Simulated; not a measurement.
# SmCu2Si2, PBE: a self-consistent calculation at fixed positions

Program: an electronic-structure code (development build), plane waves with its own PAW datasets. The cell is a known structure type with other elements put in, at an estimated volume. It was generated, and needn't be a real material.

## Input

Lengths are in Å, energies in eV and positions fractional. Keys for the starting density, mixing and convergence are left out.

```yaml
crystal:
  lattice:
    - [0.0, 4.06070995, 0.0]
    - [4.06070995, 0.0, 0.0]
    - [2.03035497, 2.03035497, -4.86482642]
  atoms:
    - { symbol: Sm, position: [0.0, 0.0, 0.0] }
    - { symbol: Cu, position: [0.75, 0.25, 0.5] }
    - { symbol: Cu, position: [0.25, 0.75, 0.5] }
    - { symbol: Si, position: [0.368, 0.368, 0.264] }
    - { symbol: Si, position: [0.632, 0.632, 0.736] }
kpoints:
  mp_grid: { grid: [5, 5, 4], shift: [0.5, 0.5, 0.0] }
magnetization:
  spin_polarized: true
scf:
  occupations: { method: fermi_dirac, width: 0.017 }
hamiltonian:
  pseudopotentials: { kind: paw }
  xc: pbe
basis:
  ecutwfc: 420
```

## Result

- Free energy: -22768.8279 eV per cell, -4553.7656 eV per atom (its zero depends on the PAW datasets)
- Energy extrapolated to zero smearing: -22768.8235 eV per cell
- Valence electrons: 62
- k-points at the start of the run: 33
- Spin: collinear
- Total spin moment of the cell: about 5.7 μB

Electrons near each atom are the smooth valence density's integral over a sphere (radii in Å: Sm 1.40, Cu 1.40, Si 1.40). The spheres may overlap, only waves up to 11 Å⁻¹ are summed, and the values aren't ionic charges. The spin moments are the program's own, from other spheres that don't overlap.

| Atom | Electrons | Spin moment, μB |
|---|---|---|
| Sm 1 | 13.76 | 5.51 |
| Cu 2 | 18.89 | 0.01 |
| Cu 3 | 18.89 | 0.01 |
| Si 4 | 3.56 | -0.01 |
| Si 5 | 3.56 | -0.01 |

Long-wave Fourier components of the smooth valence density, as its integral over the cell times exp(-iG·r), in electrons:

| h k l | d, Å | Re | Im |
|---|---|---|---|
| 0 0 1 | 4.865 | -22.1 | 0.00 |
| 0 1 0 | 3.747 | 8.08 | 0.00 |
| 0 1 1 | 3.747 | 8.08 | 0.00 |
| 1 0 0 | 3.747 | 8.08 | 0.00 |
| 1 0 1 | 3.747 | 8.08 | 0.00 |
| 1 1 1 | 2.871 | -18.3 | 0.00 |
| 1 -1 0 | 2.871 | -18.4 | 0.00 |
| 0 1 2 | 2.534 | 8.17 | 0.00 |
| 0 1 -1 | 2.534 | 8.17 | 0.00 |
| 1 0 2 | 2.534 | 8.17 | 0.00 |
| 1 0 -1 | 2.534 | 8.17 | 0.00 |
| 1 1 0 | 2.473 | 33.2 | 0.00 |
| 1 1 2 | 2.473 | 33.2 | 0.00 |
| 1 -1 1 | 2.473 | 33.2 | 0.00 |

This state isn't known to be the ground state. An open f shell has many self-consistent states, and a run often ends in a higher one.
